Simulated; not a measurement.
# Ba2P2Ag2, BLYP: a self-consistent calculation at fixed positions

Program: an electronic-structure code (development build), plane waves with its own PAW datasets. The cell is strained, with displaced atoms. It was generated, and needn't be a real material.

## Input

Lengths are in Å, energies in eV and positions fractional. Keys for the starting density, mixing and convergence are left out.

```yaml
crystal:
  lattice:
    - [2.240247, 3.871742, -0.026569]
    - [-2.133577, 3.810157, -0.02353]
    - [-0.005966, -0.056795, 8.802115]
  atoms:
    - { symbol: Ba, position: [0.005156, 0.02965, 0.003134] }
    - { symbol: Ba, position: [0.972707, 0.02753, 0.497417] }
    - { symbol: P, position: [0.377566, 0.331942, 0.271931] }
    - { symbol: P, position: [0.657949, 0.68767, 0.72691] }
    - { symbol: Ag, position: [0.320736, 0.35067, 0.741807] }
    - { symbol: Ag, position: [0.683387, 0.666275, 0.276124] }
kpoints:
  mp_grid: { grid: [5, 5, 2], shift: [0.5, 0.5, 0.5] }
magnetization:
  spin_polarized: false
scf:
  occupations: { method: fermi_dirac }
  lower_state_search: "off"
hamiltonian:
  pseudopotentials: { kind: paw }
  xc: blyp
basis:
  ecutwfc: 420
```

## Result

- Free energy: -28671.4970 eV per cell, -4778.5828 eV per atom (its zero depends on the PAW datasets)
- Energy extrapolated to zero smearing: -28671.4923 eV per cell
- Valence electrons: 68
- k-points at the start of the run: 25
- Spin: not polarised

Electrons near each atom are the smooth valence density's integral over a sphere (radii in Å: Ba 1.40, P 1.39, Ag 1.40). The spheres may overlap, only waves up to 11 Å⁻¹ are summed, and the values aren't ionic charges.

| Atom | Electrons |
|---|---|
| Ba 1 | 7.37 |
| Ba 2 | 7.48 |
| P 3 | 4.62 |
| P 4 | 4.58 |
| Ag 5 | 18.23 |
| Ag 6 | 18.26 |

Long-wave Fourier components of the smooth valence density, as the integral over the cell of the density times exp(-iG·r), in electrons:

| h k l | d, Å | Re | Im |
|---|---|---|---|
| 0 0 1 | 8.802 | -5.21 | -0.08 |
| 0 0 2 | 4.401 | -24.9 | 3.33 |
| 1 0 0 | 3.846 | -5.96 | 1.26 |
| 1 1 0 | 3.840 | -7.99 | 0.37 |
| 0 1 0 | 3.755 | -8.71 | -0.76 |
| 1 1 -1 | 3.536 | 20.9 | -0.29 |
| 1 0 -1 | 3.534 | -19.7 | -2.31 |
| 1 0 1 | 3.515 | 23.1 | -2.54 |
| 1 1 1 | 3.503 | -17.2 | 0.78 |
| 0 1 -1 | 3.461 | -16.8 | -0.29 |
| 0 1 1 | 3.447 | 20.4 | -2.67 |
| 0 0 3 | 2.934 | 9.04 | -1.66 |
| 1 1 -2 | 2.912 | 17.0 | -0.72 |
| 1 0 -2 | 2.907 | 22.6 | 1.79 |

This state isn't known to be the ground state.
